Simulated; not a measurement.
# O7Be4TeIn, r2SCAN: a self-consistent calculation at fixed positions

Program: an electronic-structure code (development build), plane waves with its own PAW datasets. The cell is a crystal's, with a point defect. It was generated, and needn't be a real material.

## Input

Lengths are in Å, energies in eV and positions fractional. Keys for the starting density, mixing and convergence are left out.

```yaml
crystal:
  lattice:
    - [0.032473, 3.932784, 4.05531]
    - [4.120912, -0.057127, 4.14491]
    - [4.059362, 3.960835, 0.004422]
  atoms:
    - { symbol: O, position: [0.720131, 0.758645, 0.737898] }
    - { symbol: O, position: [0.782669, 0.261519, 0.22346] }
    - { symbol: O, position: [0.737766, 0.267407, 0.735166] }
    - { symbol: O, position: [0.220979, 0.746281, 0.799447] }
    - { symbol: O, position: [0.215347, 0.756656, 0.263817] }
    - { symbol: O, position: [0.742883, 0.775238, 0.240485] }
    - { symbol: O, position: [0.24723, 0.262447, 0.761278] }
    - { symbol: Be, position: [0.636547, 0.645285, 0.593001] }
    - { symbol: Be, position: [0.07576, 0.59862, 0.685874] }
    - { symbol: Be, position: [0.641588, 0.61255, 0.094764] }
    - { symbol: Be, position: [0.637283, 0.110752, 0.636571] }
    - { symbol: Te, position: [0.01651, 0.950544, 0.035162] }
    - { symbol: In, position: [0.152958, 0.327374, 0.17086] }
kpoints:
  mp_grid: { grid: [4, 4, 4], shift: [0.0, 0.0, 0.0] }
magnetization:
  spin_polarized: false
scf:
  occupations: { method: fermi_dirac, width: 0.0308 }
  lower_state_search: "off"
hamiltonian:
  pseudopotentials: { kind: paw }
  xc: r2scan
basis:
  ecutwfc: 500
```

## Result

- Free energy: -16962.6160 eV per cell, -1304.8166 eV per atom (its zero depends on the PAW datasets)
- Energy extrapolated to zero smearing: -16962.6107 eV per cell
- Valence electrons: 79
- k-points at the start of the run: 36
- Spin: not polarised

Electrons near each atom are the smooth valence density's integral over a sphere (radii in Å: O 0.95, Be 1.31, Te 1.40, In 1.40). The spheres may overlap, only waves up to 11 Å⁻¹ are summed, and the values aren't ionic charges.

| Atom | Electrons |
|---|---|
| O 1 | 5.93 |
| O 2 | 5.82 |
| O 3 | 5.73 |
| O 4 | 5.90 |
| O 5 | 5.96 |
| O 6 | 5.90 |
| O 7 | 5.79 |
| Be 8 | 3.42 |
| Be 9 | 3.22 |
| Be 10 | 2.95 |
| Be 11 | 3.05 |
| Te 12 | 15.65 |
| In 13 | 11.64 |

Long-wave Fourier components of the smooth valence density, as its integral over the cell times exp(-iG·r), in electrons:

| h k l | d, Å | Re | Im |
|---|---|---|---|
| 0 1 0 | 4.754 | 5.24 | 1.15 |
| 1 1 1 | 4.664 | 5.92 | 1.40 |
| 0 0 1 | 4.660 | 17.3 | -4.53 |
| 1 0 0 | 4.617 | 18.3 | -2.30 |
| 1 1 0 | 4.096 | 6.08 | 1.70 |
| 0 1 1 | 4.073 | 6.88 | -0.26 |
| 1 0 1 | 3.975 | 11.5 | -15.2 |
| 1 2 1 | 2.922 | 11.7 | 7.60 |
| 0 1 -1 | 2.883 | 7.06 | -0.01 |
| 1 0 -1 | 2.856 | 12.4 | 2.53 |
| 1 -1 0 | 2.854 | 7.16 | 3.09 |
| 1 1 2 | 2.835 | 7.61 | 5.17 |
| 2 1 1 | 2.823 | 6.51 | 4.79 |
| 1 2 0 | 2.494 | 6.12 | 6.16 |

This state isn't known to be the ground state.
